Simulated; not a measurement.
# H4O4Pb4Br4, r2SCAN: a self-consistent calculation at fixed positions

Program: an electronic-structure code (development build), plane waves with its own PAW datasets. The cell matches entry 1521754 of the Crystallography Open Database, at 1.044 times its volume per atom.

## Input

Lengths are in Å, energies in eV and positions fractional. Keys for the starting density, mixing and convergence are left out.

```yaml
crystal:
  lattice:
    - [7.49762188, 0.0, 0.0]
    - [0.0, 4.14725367, 0.0]
    - [0.0, 0.0, 10.16614831]
  atoms:
    - { symbol: H, position: [0.2985, 0.25, 0.3863] }
    - { symbol: H, position: [0.2015, 0.75, 0.8863] }
    - { symbol: H, position: [0.7985, 0.25, 0.1137] }
    - { symbol: H, position: [0.7015, 0.75, 0.6137] }
    - { symbol: O, position: [0.379, 0.25, 0.4617] }
    - { symbol: O, position: [0.121, 0.75, 0.9617] }
    - { symbol: O, position: [0.879, 0.25, 0.0383] }
    - { symbol: O, position: [0.621, 0.75, 0.5383] }
    - { symbol: Pb, position: [0.1941, 0.25, 0.0832] }
    - { symbol: Pb, position: [0.3059, 0.75, 0.5832] }
    - { symbol: Pb, position: [0.6941, 0.25, 0.4168] }
    - { symbol: Pb, position: [0.8059, 0.75, 0.9168] }
    - { symbol: Br, position: [0.0536, 0.75, 0.32] }
    - { symbol: Br, position: [0.4464, 0.25, 0.82] }
    - { symbol: Br, position: [0.5536, 0.75, 0.18] }
    - { symbol: Br, position: [0.9464, 0.25, 0.68] }
kpoints:
  mp_grid: { grid: [3, 4, 2], shift: [0.5, 0.5, 0.5] }
magnetization:
  spin_polarized: false
scf:
  occupations: { method: fermi_dirac }
  lower_state_search: "off"
hamiltonian:
  pseudopotentials: { kind: paw }
  xc: r2scan
basis:
  ecutwfc: 500
```

## Result

- Free energy: -61201.3929 eV per cell, -3825.0871 eV per atom (its zero depends on the PAW datasets)
- Energy extrapolated to zero smearing: -61201.3929 eV per cell
- Valence electrons: 112
- k-points at the start of the run: 4
- Spin: not polarised

Electrons near each atom are the smooth valence density's integral over a sphere (radii in Å: H 0.66, O 0.95, Pb 1.40, Br 1.40). The spheres may overlap, only waves up to 11 Å⁻¹ are summed, and the values aren't ionic charges.

| Atom | Electrons |
|---|---|
| H 1 | 1.03 |
| H 2 | 1.03 |
| H 3 | 1.03 |
| H 4 | 1.03 |
| O 5 | 5.83 |
| O 6 | 5.83 |
| O 7 | 5.83 |
| O 8 | 5.83 |
| Pb 9 | 11.77 |
| Pb 10 | 11.77 |
| Pb 11 | 11.77 |
| Pb 12 | 11.77 |
| Br 13 | 6.07 |
| Br 14 | 6.07 |
| Br 15 | 6.07 |
| Br 16 | 6.07 |

Long-wave Fourier components of the smooth valence density, as its integral over the cell times exp(-iG·r), in electrons:

| h k l | d, Å | Re | Im |
|---|---|---|---|
| 1 0 1 | 6.034 | 21.1 | 0.00 |
| 1 0 -1 | 6.034 | 21.1 | 0.00 |
| 0 0 2 | 5.083 | 28.1 | 0.00 |
| 1 0 2 | 4.207 | -17.8 | 0.00 |
| 1 0 -2 | 4.207 | 17.8 | 0.00 |
| 0 1 1 | 3.840 | -9.74 | 0.00 |
| 0 1 -1 | 3.840 | 9.74 | 0.00 |
| 2 0 0 | 3.749 | -15.9 | 0.00 |
| 2 0 1 | 3.517 | -13.8 | 0.00 |
| 2 0 -1 | 3.517 | 13.8 | 0.00 |
| 1 1 1 | 3.418 | -14.6 | 0.00 |
| 1 1 -1 | 3.418 | -14.6 | 0.00 |
| 1 -1 1 | 3.418 | 14.6 | 0.00 |
| 1 -1 -1 | 3.418 | 14.6 | 0.00 |

This state isn't known to be the ground state.
